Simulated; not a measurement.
# Ag3Ca3As3, PBE with spin-orbit coupling: a self-consistent calculation at fixed positions

Program: an electronic-structure code (development build), plane waves with its own PAW datasets. The cell is strained, with displaced atoms. It was generated, and needn't be a real material.

## Input

Lengths are in Å, energies in eV and positions fractional. Keys for the starting density, mixing and convergence are left out.

```yaml
crystal:
  lattice:
    - [6.808333, 0.009535, -0.288727]
    - [-3.395909, 6.130698, 0.20449]
    - [-0.171136, 0.041152, 4.25259]
  atoms:
    - { symbol: Ag, position: [0.24867, 0.992869, 0.998379] }
    - { symbol: Ag, position: [0.761631, 0.769969, 0.01767] }
    - { symbol: Ag, position: [0.003014, 0.221834, 0.034574] }
    - { symbol: Ca, position: [0.589949, 0.997724, 0.526538] }
    - { symbol: Ca, position: [0.394953, 0.398528, 0.480257] }
    - { symbol: Ca, position: [0.011403, 0.598879, 0.503656] }
    - { symbol: As, position: [0.320212, 0.644368, 0.983699] }
    - { symbol: As, position: [0.660042, 0.339767, 0.035013] }
    - { symbol: As, position: [0.021943, 0.007745, 0.498272] }
kpoints:
  mp_grid: { grid: [3, 3, 4], shift: [0.0, 0.5, 0.5] }
magnetization:
  noncollinear: true
  spin_orbit: true
scf:
  occupations: { method: gaussian, width: 0.1156 }
hamiltonian:
  pseudopotentials: { kind: paw_fr }
  xc: pbe
basis:
  ecutwfc: 420
```

## Result

- Free energy: -42804.0214 eV per cell, -4756.0024 eV per atom (its zero depends on the PAW datasets)
- Energy extrapolated to zero smearing: -42804.0214 eV per cell
- Valence electrons: 132
- k-points at the start of the run: 18
- Spin: spinor wavefunctions, with every site's spin moment under 0.01 μB

Electrons near each atom are the smooth valence density's integral over a sphere (radii in Å: Ag 1.40, Ca 1.40, As 1.40). The spheres may overlap, only waves up to 11 Å⁻¹ are summed, and the values aren't ionic charges.

| Atom | Electrons |
|---|---|
| Ag 1 | 18.23 |
| Ag 2 | 18.18 |
| Ag 3 | 18.25 |
| Ca 4 | 8.52 |
| Ca 5 | 8.64 |
| Ca 6 | 8.59 |
| As 7 | 14.25 |
| As 8 | 14.18 |
| As 9 | 14.38 |

Long-wave Fourier components of the smooth valence density, as the integral over the cell of the density times exp(-iG·r), in electrons:

| h k l | d, Å | Re | Im |
|---|---|---|---|
| 0 1 0 | 6.135 | 14.9 | -0.54 |
| 1 0 0 | 5.952 | 13.4 | -4.25 |
| 1 -1 0 | 5.932 | 15.5 | -0.39 |
| 0 0 1 | 4.241 | 35.9 | -5.93 |
| 1 -1 -1 | 3.591 | 0.17 | 4.57 |
| 1 0 -1 | 3.561 | -6.59 | 3.88 |
| 0 1 1 | 3.521 | -6.65 | 2.52 |
| 1 1 0 | 3.510 | 13.6 | -11.0 |
| 1 -2 0 | 3.497 | 13.4 | -10.7 |
| 0 1 -1 | 3.457 | 3.29 | -0.43 |
| 2 -1 0 | 3.396 | 14.1 | 14.2 |
| 1 0 1 | 3.356 | 0.75 | -1.23 |
| 1 -1 1 | 3.324 | -0.93 | -2.46 |
| 0 2 0 | 3.067 | 0.75 | -1.57 |

This state isn't known to be the ground state.
